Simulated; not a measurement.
# Lu8, PBE: a self-consistent calculation at fixed positions

Program: an electronic-structure code (development build), plane waves with its own PAW datasets. The cell is a slab in vacuum. It was generated, and needn't be a real material.

## Input

Lengths are in Å, energies in eV and positions fractional. Keys for the starting density, mixing and convergence are left out.

```yaml
crystal:
  lattice:
    - [3.570092, 0.0, 0.0]
    - [0.052405, 5.419609, 0.0]
    - [0.0, 0.0, 20.130099]
  atoms:
    - { symbol: Lu, position: [0.44684, 0.238495, 0.04373] }
    - { symbol: Lu, position: [0.937931, 0.218678, 0.201314] }
    - { symbol: Lu, position: [0.482436, 0.214837, 0.349565] }
    - { symbol: Lu, position: [0.911259, 0.215858, 0.500392] }
    - { symbol: Lu, position: [0.993297, 0.727878, 0.1013] }
    - { symbol: Lu, position: [0.506987, 0.736965, 0.24251] }
    - { symbol: Lu, position: [0.944719, 0.72713, 0.401983] }
    - { symbol: Lu, position: [0.403157, 0.717151, 0.551349] }
kpoints:
  mp_grid: { grid: [5, 4, 1], shift: [0.5, 0.5, 0.0] }
magnetization:
  spin_polarized: false
scf:
  occupations: { method: fermi_dirac }
  lower_state_search: "off"
hamiltonian:
  pseudopotentials: { kind: paw }
  xc: pbe
basis:
  ecutwfc: 420
```

## Result

- Free energy: -117856.6910 eV per cell, -14732.0864 eV per atom (its zero depends on the PAW datasets)
- Energy extrapolated to zero smearing: -117856.4720 eV per cell
- Valence electrons: 200
- k-points at the start of the run: 10
- Spin: not polarised

Electrons near each atom are the smooth valence density's integral over a sphere (radii in Å: Lu 1.40). The spheres may overlap, only waves up to 11 Å⁻¹ are summed, and the values aren't ionic charges.

| Atom | Electrons |
|---|---|
| Lu 1 | 22.75 |
| Lu 2 | 22.86 |
| Lu 3 | 22.85 |
| Lu 4 | 22.82 |
| Lu 5 | 22.83 |
| Lu 6 | 22.87 |
| Lu 7 | 22.83 |
| Lu 8 | 22.78 |

Long-wave Fourier components of the smooth valence density, as its integral over the cell times exp(-iG·r), in electrons:

| h k l | d, Å | Re | Im |
|---|---|---|---|
| 0 0 1 | 20.130 | -30.6 | -96.2 |
| 0 0 2 | 10.065 | 27.5 | -20.6 |
| 0 0 3 | 6.710 | -21.4 | -11.8 |
| 0 1 0 | 5.420 | 2.91 | 0.57 |
| 0 1 1 | 5.233 | -3.54 | -17.0 |
| 0 1 -1 | 5.233 | 2.70 | -8.30 |
| 0 0 4 | 5.032 | 13.7 | -26.8 |
| 0 1 2 | 4.772 | 8.22 | -2.39 |
| 0 1 -2 | 4.772 | -13.6 | -10.1 |
| 0 1 3 | 4.216 | -6.20 | -11.8 |
| 0 1 -3 | 4.216 | 7.24 | -12.7 |
| 0 0 5 | 4.026 | 8.76 | -0.12 |
| 0 1 4 | 3.688 | 6.57 | -21.8 |
| 0 1 -4 | 3.688 | 1.89 | -27.7 |

This state isn't known to be the ground state.
